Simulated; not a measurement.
# B4Tb2, r2SCAN: a self-consistent calculation at fixed positions

Program: an electronic-structure code (development build), plane waves with its own PAW datasets. The cell is strained, with displaced atoms. It was generated, and needn't be a real material.

## Input

Lengths are in Å, energies in eV and positions fractional. Keys for the starting density, mixing and convergence are left out.

```yaml
crystal:
  lattice:
    - [3.317509, 0.13103, -3.913818]
    - [-1.608839, 2.855583, -0.053876]
    - [3.26194, -0.047838, 3.866716]
  atoms:
    - { symbol: B, position: [0.418797, 0.669153, 0.930356] }
    - { symbol: B, position: [0.898245, 0.658603, 0.421311] }
    - { symbol: B, position: [0.081124, 0.331612, 0.584577] }
    - { symbol: B, position: [0.588301, 0.330544, 0.074246] }
    - { symbol: Tb, position: [0.99641, 0.009679, 0.993044] }
    - { symbol: Tb, position: [0.497338, 0.005419, 0.498463] }
kpoints:
  mp_grid: { grid: [4, 6, 4], shift: [0.5, 0.0, 0.5] }
magnetization:
  spin_polarized: true
scf:
  occupations: { method: cold, width: 0.0514 }
hamiltonian:
  pseudopotentials: { kind: paw }
  xc: r2scan
basis:
  ecutwfc: 500
```

## Result

- Free energy: -20543.5651 eV per cell, -3423.9275 eV per atom (its zero depends on the PAW datasets)
- Energy extrapolated to zero smearing: -20543.5650 eV per cell
- Valence electrons: 50
- k-points at the start of the run: 48
- Spin: collinear
- Total spin moment of the cell: about 12.5 μB

Electrons near each atom are the smooth valence density's integral over a sphere (radii in Å: B 1.15, Tb 1.40). The spheres may overlap, only waves up to 11 Å⁻¹ are summed, and the values aren't ionic charges. The spin moments are the program's own, from other spheres that don't overlap.

| Atom | Electrons | Spin moment, μB |
|---|---|---|
| B 1 | 2.96 | -0.02 |
| B 2 | 2.95 | -0.03 |
| B 3 | 2.91 | -0.03 |
| B 4 | 3.00 | -0.02 |
| Tb 5 | 16.92 | 6.16 |
| Tb 6 | 16.92 | 6.15 |

Long-wave Fourier components of the smooth valence density, as the integral over the cell of the density times exp(-iG·r), in electrons:

| h k l | d, Å | Re | Im |
|---|---|---|---|
| 1 0 0 | 4.712 | -0.11 | 0.43 |
| 0 0 1 | 4.559 | 0.11 | 0.54 |
| 1 0 -1 | 3.887 | 19.7 | -0.50 |
| 0 1 -1 | 3.054 | -0.14 | -0.71 |
| 1 -1 0 | 2.984 | -0.01 | 0.37 |
| 1 0 1 | 2.885 | 19.4 | 1.03 |
| 0 1 0 | 2.873 | 19.4 | -1.10 |
| 1 -1 1 | 2.825 | 19.2 | 2.07 |
| 2 0 -1 | 2.395 | 0.06 | -0.47 |
| 1 1 -1 | 2.363 | 20.4 | -0.88 |
| 2 0 0 | 2.356 | 19.9 | 0.78 |
| 1 0 -2 | 2.334 | -0.10 | -0.44 |
| 0 1 -2 | 2.297 | 19.1 | -1.71 |
| 0 0 2 | 2.279 | 19.4 | 0.87 |

This state isn't known to be the ground state. An open f shell has many self-consistent states, and a run often ends in a higher one.
